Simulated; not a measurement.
# Cs2Zr2Cu2Se6, a composed functional: a self-consistent calculation at fixed positions

Program: an electronic-structure code (development build), plane waves with its own PAW datasets. The cell matches entry 4320319 of the Crystallography Open Database, at 0.999 times its volume per atom.

## Input

Lengths are in Å, energies in eV and positions fractional. Keys for the starting density, mixing and convergence are left out.

```yaml
crystal:
  lattice:
    - [3.902243, 0.0, 0.0]
    - [1.951122, -7.918964, 0.0]
    - [0.0, 0.0, -10.213019]
  atoms:
    - { symbol: Cs, position: [0.74457, 0.51086, 0.75] }
    - { symbol: Cs, position: [0.25543, 0.48914, 0.25] }
    - { symbol: Zr, position: [0.0, 0.0, 0.0] }
    - { symbol: Zr, position: [0.0, 0.0, 0.5] }
    - { symbol: Cu, position: [0.46521, 0.06958, 0.75] }
    - { symbol: Cu, position: [0.53479, 0.93042, 0.25] }
    - { symbol: Se, position: [0.38538, 0.22924, 0.9511] }
    - { symbol: Se, position: [0.61462, 0.77076, 0.4511] }
    - { symbol: Se, position: [0.61462, 0.77076, 0.0489] }
    - { symbol: Se, position: [0.38538, 0.22924, 0.5489] }
    - { symbol: Se, position: [0.05833, 0.88334, 0.75] }
    - { symbol: Se, position: [0.94167, 0.11666, 0.25] }
kpoints:
  mp_grid: { grid: [5, 3, 2], shift: [0.0, 0.5, 0.0] }
magnetization:
  spin_polarized: false
scf:
  occupations: { method: fermi_dirac, width: 0.0795 }
  lower_state_search: "off"
hamiltonian:
  pseudopotentials: { kind: paw }
  xc: { exchange: b88, correlation: lda }
basis:
  ecutwfc: 420
```

## Result

- Free energy: -66456.5605 eV per cell, -5538.0467 eV per atom (its zero depends on the PAW datasets)
- Energy extrapolated to zero smearing: -66456.5541 eV per cell
- Valence electrons: 176
- k-points at the start of the run: 16
- Spin: not polarised

Electrons near each atom are the smooth valence density's integral over a sphere (radii in Å: Cs 1.40, Zr 1.40, Cu 1.40, Se 1.40). The spheres may overlap, only waves up to 11 Å⁻¹ are summed, and the values aren't ionic charges.

| Atom | Electrons |
|---|---|
| Cs 1 | 6.75 |
| Cs 2 | 6.75 |
| Zr 3 | 9.95 |
| Zr 4 | 9.95 |
| Cu 5 | 18.69 |
| Cu 6 | 18.69 |
| Se 7 | 15.21 |
| Se 8 | 15.21 |
| Se 9 | 15.21 |
| Se 10 | 15.21 |
| Se 11 | 15.27 |
| Se 12 | 15.27 |

Long-wave Fourier components of the smooth valence density, as its integral over the cell times exp(-iG·r), in electrons:

| h k l | d, Å | Re | Im |
|---|---|---|---|
| 0 1 0 | 7.919 | 69.4 | 0.00 |
| 0 1 1 | 6.258 | 12.1 | 0.00 |
| 0 1 -1 | 6.258 | -12.1 | 0.00 |
| 0 0 2 | 5.106 | -10.5 | 0.00 |
| 0 1 2 | 4.292 | -17.6 | 0.00 |
| 0 1 -2 | 4.292 | -17.6 | 0.00 |
| 0 2 0 | 3.959 | -1.62 | 0.00 |
| 1 0 0 | 3.789 | -31.0 | 0.00 |
| 1 1 0 | 3.789 | -31.0 | 0.00 |
| 0 2 1 | 3.692 | 4.66 | 0.00 |
| 0 2 -1 | 3.692 | -4.66 | 0.00 |
| 1 0 1 | 3.552 | 17.0 | 0.00 |
| 1 0 -1 | 3.552 | -17.0 | 0.00 |
| 1 1 1 | 3.552 | -17.0 | 0.00 |

This state isn't known to be the ground state.
